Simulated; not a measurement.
# Al4Ag4, PBE: a self-consistent calculation at fixed positions

Program: an electronic-structure code (development build), plane waves with its own PAW datasets. The cell is strained, with displaced atoms. It was generated, and needn't be a real material.

## Input

Lengths are in Å, energies in eV and positions fractional. Keys for the starting density, mixing and convergence are left out.

```yaml
crystal:
  lattice:
    - [4.37401, 2.552052, 0.017781]
    - [-1.439904, 2.520703, 0.008328]
    - [1.472237, 0.887865, 8.66389]
  atoms:
    - { symbol: Al, position: [0.14305, 0.546362, 0.093156] }
    - { symbol: Al, position: [0.574007, 0.946014, 0.141737] }
    - { symbol: Al, position: [0.411721, 0.985223, 0.900989] }
    - { symbol: Al, position: [0.845605, 0.539771, 0.87624] }
    - { symbol: Ag, position: [0.168277, 0.028146, 0.665979] }
    - { symbol: Ag, position: [0.615006, 0.44334, 0.63128] }
    - { symbol: Ag, position: [0.419504, 0.412614, 0.324562] }
    - { symbol: Ag, position: [0.908831, 0.980918, 0.381068] }
kpoints:
  mp_grid: { grid: [4, 6, 2], shift: [0.5, 0.0, 0.0] }
magnetization:
  spin_polarized: false
scf:
  occupations: { method: fermi_dirac }
  lower_state_search: "off"
hamiltonian:
  pseudopotentials: { kind: paw }
  xc: pbe
basis:
  ecutwfc: 420
```

## Result

- Free energy: -32509.5249 eV per cell, -4063.6906 eV per atom (its zero depends on the PAW datasets)
- Energy extrapolated to zero smearing: -32509.4892 eV per cell
- Valence electrons: 88
- k-points at the start of the run: 24
- Spin: not polarised

Electrons near each atom are the smooth valence density's integral over a sphere (radii in Å: Al 1.40, Ag 1.40). The spheres may overlap, only waves up to 11 Å⁻¹ are summed, and the values aren't ionic charges.

| Atom | Electrons |
|---|---|
| Al 1 | 2.36 |
| Al 2 | 2.91 |
| Al 3 | 2.55 |
| Al 4 | 2.30 |
| Ag 5 | 18.23 |
| Ag 6 | 18.24 |
| Ag 7 | 18.45 |
| Ag 8 | 18.11 |

Long-wave Fourier components of the smooth valence density, as its integral over the cell times exp(-iG·r), in electrons:

| h k l | d, Å | Re | Im |
|---|---|---|---|
| 0 0 1 | 8.658 | -35.1 | 0.37 |
| 1 0 0 | 4.964 | -5.66 | -2.51 |
| 1 0 1 | 4.729 | 2.75 | -1.67 |
| 0 0 2 | 4.329 | -16.0 | -0.94 |
| 1 0 -1 | 3.979 | -2.48 | -4.67 |
| 1 0 2 | 3.639 | 1.67 | 16.1 |
| 1 0 -2 | 2.983 | 8.63 | 2.73 |
| 0 1 0 | 2.903 | 2.37 | -10.9 |
| 0 0 3 | 2.886 | 40.8 | 0.32 |
| 0 1 1 | 2.757 | -2.08 | 8.63 |
| 0 1 -1 | 2.748 | -2.75 | 3.03 |
| 1 0 3 | 2.742 | -3.91 | -21.1 |
| 2 0 1 | 2.522 | 26.7 | -11.5 |
| 1 1 0 | 2.514 | 27.0 | 2.16 |

This state isn't known to be the ground state.
